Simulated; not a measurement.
# Cu5Y, r2SCAN +U: a self-consistent calculation at fixed positions

Program: an electronic-structure code (development build), plane waves with its own PAW datasets. The cell matches entry 2106139 of the Crystallography Open Database, at 0.973 times its volume per atom.

## Input

Lengths are in Å, energies in eV and positions fractional. Keys for the starting density, mixing and convergence are left out.

```yaml
crystal:
  lattice:
    - [4.959948, 0.0, 0.0]
    - [-2.479974, 4.295443, 0.0]
    - [0.0, 0.0, 4.060121]
  atoms:
    - { symbol: Cu, position: [0.5, 0.0, 0.5] }
    - { symbol: Cu, position: [0.5, 0.5, 0.5] }
    - { symbol: Cu, position: [0.0, 0.5, 0.5] }
    - { symbol: Cu, position: [0.3333, 0.6667, 0.0] }
    - { symbol: Cu, position: [0.6666, 0.3333, 0.0] }
    - { symbol: "Y", position: [0.0, 0.0, 0.0] }
kpoints:
  mp_grid: { grid: [4, 4, 5], shift: [0.0, 0.0, 0.5] }
magnetization:
  spin_polarized: false
scf:
  occupations: { method: gaussian, width: 0.0775 }
  lower_state_search: "off"
hamiltonian:
  pseudopotentials: { kind: paw }
  xc: r2scan
  hubbard:
    projectors: all-electron-ortho-atomic
    sites: [{ species: Cu, l: d, u_eff: 3.32 }]
basis:
  ecutwfc: 500
```

## Result

- Free energy: -37015.1859 eV per cell, -6169.1976 eV per atom (its zero depends on the PAW datasets)
- Energy extrapolated to zero smearing: -37015.1783 eV per cell
- Valence electrons: 106
- k-points at the start of the run: 21
- Spin: not polarised

Electrons near each atom are the smooth valence density's integral over a sphere (radii in Å: Cu 1.40, Y 1.40). The spheres may overlap, only waves up to 11 Å⁻¹ are summed, and the values aren't ionic charges.

| Atom | Electrons |
|---|---|
| Cu 1 | 18.97 |
| Cu 2 | 18.97 |
| Cu 3 | 18.97 |
| Cu 4 | 18.86 |
| Cu 5 | 18.86 |
| Y 6 | 8.79 |

Eigenvalues of the Hubbard occupation matrices (for one spin):

- Cu 1 3d: 0.98 0.98 0.98 0.98 0.99
- Cu 2 3d: 0.98 0.98 0.98 0.98 0.99
- Cu 3 3d: 0.98 0.98 0.98 0.98 0.99
- Cu 4 3d: 0.98 0.98 0.98 0.98 0.98
- Cu 5 3d: 0.98 0.98 0.98 0.98 0.98

Long-wave Fourier components of the smooth valence density, as its integral over the cell times exp(-iG·r), in electrons:

| h k l | d, Å | Re | Im |
|---|---|---|---|
| 0 1 0 | 4.295 | -25.9 | 0.00 |
| 1 0 0 | 4.295 | -25.9 | -0.01 |
| 1 -1 0 | 4.295 | -25.9 | -0.01 |
| 0 0 1 | 4.060 | -9.33 | 0.00 |
| 0 1 1 | 2.951 | 5.11 | 0.00 |
| 0 1 -1 | 2.951 | 5.11 | 0.00 |
| 1 0 1 | 2.951 | 5.10 | 0.00 |
| 1 0 -1 | 2.951 | 5.10 | 0.00 |
| 1 -1 1 | 2.951 | 5.10 | 0.00 |
| 1 -1 -1 | 2.951 | 5.10 | 0.00 |
| 1 1 0 | 2.480 | 17.2 | 0.01 |
| 1 -2 0 | 2.480 | 17.2 | 0.01 |
| 2 -1 0 | 2.480 | 17.2 | 0.02 |
| 0 2 0 | 2.148 | 27.3 | 0.00 |

This state isn't known to be the ground state.
